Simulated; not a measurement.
# ORe, PBE: a self-consistent calculation at fixed positions

Program: an electronic-structure code (development build), plane waves with its own PAW datasets. The system is an isolated atom, molecule or cluster in a periodic box.

## Input

Lengths are in Å, energies in eV and positions fractional. Keys for the starting density, mixing and convergence are left out.

```yaml
crystal:
  lattice:
    - [11.228471, 0.0, 0.0]
    - [0.0, 9.089782, 0.0]
    - [0.0, 0.0, 6.810557]
  atoms:
    - { symbol: O, position: [0.344179, 0.225561, 0.829244] }
    - { symbol: Re, position: [0.196725, 0.139306, 0.908094] }
kpoints:
  mp_grid: { grid: [1, 1, 1], shift: [0.0, 0.0, 0.0] }
magnetization:
  spin_polarized: false
scf:
  occupations: { method: fermi_dirac }
  lower_state_search: "off"
hamiltonian:
  pseudopotentials: { kind: paw }
  xc: pbe
basis:
  ecutwfc: 420
```

## Result

- Free energy: -11426.4714 eV per cell, -5713.2357 eV per atom (its zero depends on the PAW datasets)
- Energy extrapolated to zero smearing: -11426.2870 eV per cell
- Valence electrons: 21
- k-points at the start of the run: 1
- Spin: not polarised

Electrons near each atom are the smooth valence density's integral over a sphere (radii in Å: O 0.95, Re 1.40). The spheres may overlap, only waves up to 11 Å⁻¹ are summed, and the values aren't ionic charges.

| Atom | Electrons |
|---|---|
| O 1 | 5.39 |
| Re 2 | 13.16 |

Long-wave Fourier components of the smooth valence density, as its integral over the cell times exp(-iG·r), in electrons:

| h k l | d, Å | Re | Im |
|---|---|---|---|
| 1 0 0 | 11.229 | 1.18 | -18.4 |
| 0 1 0 | 9.090 | 9.61 | -16.4 |
| 1 1 0 | 7.065 | -12.1 | -8.74 |
| 1 -1 0 | 7.065 | 16.3 | -8.53 |
| 0 0 1 | 6.811 | 13.4 | 12.1 |
| 1 0 1 | 5.823 | 12.2 | -12.4 |
| 1 0 -1 | 5.823 | -8.70 | -11.4 |
| 2 0 0 | 5.614 | -11.9 | -2.37 |
| 0 1 1 | 5.450 | 16.5 | -5.35 |
| 0 1 -1 | 5.450 | -3.11 | -15.2 |
| 1 1 1 | 4.903 | -4.01 | -14.6 |
| 1 1 -1 | 4.903 | -10.9 | 0.45 |
| 1 -1 1 | 4.903 | 16.1 | 4.18 |
| 1 -1 -1 | 4.903 | 5.33 | -14.4 |

This state isn't known to be the ground state.
